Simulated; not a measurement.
# Ba2CoBr6W, r2SCAN: a self-consistent calculation at fixed positions

Program: an electronic-structure code (development build), plane waves with its own PAW datasets. The cell is a known structure type with other elements put in, then strained and with its atoms displaced. It was generated, and needn't be a real material.

## Input

Lengths are in Å, energies in eV and positions fractional. Keys for the starting density, mixing and convergence are left out.

```yaml
crystal:
  lattice:
    - [-0.033951, 5.475514, 5.069982]
    - [5.07242, 0.04798, 4.988051]
    - [5.232259, 5.553421, -0.111858]
  atoms:
    - { symbol: Ba, position: [0.228367, 0.263973, 0.238955] }
    - { symbol: Ba, position: [0.70893, 0.777688, 0.744176] }
    - { symbol: Co, position: [0.043361, 0.984135, 0.976025] }
    - { symbol: Br, position: [0.739736, 0.281622, 0.262325] }
    - { symbol: Br, position: [0.296924, 0.756063, 0.238407] }
    - { symbol: Br, position: [0.297157, 0.740398, 0.756984] }
    - { symbol: Br, position: [0.742495, 0.245358, 0.728787] }
    - { symbol: Br, position: [0.266431, 0.287536, 0.719301] }
    - { symbol: Br, position: [0.747659, 0.746048, 0.256128] }
    - { symbol: W, position: [0.480381, 0.495676, 0.541335] }
kpoints:
  mp_grid: { grid: [3, 3, 3], shift: [0.0, 0.0, 0.0] }
magnetization:
  spin_polarized: false
scf:
  occupations: { method: fermi_dirac, width: 0.1085 }
  lower_state_search: "off"
hamiltonian:
  pseudopotentials: { kind: paw }
  xc: r2scan
basis:
  ecutwfc: 500
```

## Result

- Free energy: -44221.0004 eV per cell, -4422.1000 eV per atom (its zero depends on the PAW datasets)
- Energy extrapolated to zero smearing: -44220.7773 eV per cell
- Valence electrons: 93
- k-points at the start of the run: 14
- Spin: not polarised

Electrons near each atom are the smooth valence density's integral over a sphere (radii in Å: Ba 1.40, Co 1.39, Br 1.40, W 1.40). The spheres may overlap, only waves up to 11 Å⁻¹ are summed, and the values aren't ionic charges.

| Atom | Electrons |
|---|---|
| Ba 1 | 7.26 |
| Ba 2 | 7.29 |
| Co 3 | 16.21 |
| Br 4 | 6.19 |
| Br 5 | 6.15 |
| Br 6 | 6.36 |
| Br 7 | 6.23 |
| Br 8 | 6.55 |
| Br 9 | 6.18 |
| W 10 | 12.95 |

Long-wave Fourier components of the smooth valence density, as its integral over the cell times exp(-iG·r), in electrons:

| h k l | d, Å | Re | Im |
|---|---|---|---|
| 0 0 1 | 6.187 | 2.50 | 5.24 |
| 1 0 0 | 6.071 | -2.10 | -5.25 |
| 1 1 1 | 6.004 | 0.92 | 0.94 |
| 0 1 0 | 5.935 | 1.96 | 1.47 |
| 1 0 1 | 5.489 | 24.3 | -8.13 |
| 0 1 1 | 5.165 | 23.4 | 4.32 |
| 1 1 0 | 5.082 | 23.4 | -3.54 |
| 1 1 2 | 3.807 | 24.5 | 2.01 |
| 0 1 -1 | 3.739 | 24.2 | 2.42 |
| 2 1 1 | 3.720 | 23.4 | -1.69 |
| 1 -1 0 | 3.719 | 23.2 | 0.65 |
| 1 0 -1 | 3.693 | 22.3 | -1.30 |
| 1 2 1 | 3.556 | 24.0 | 3.70 |
| 1 0 2 | 3.306 | 7.19 | 3.37 |

This state isn't known to be the ground state.
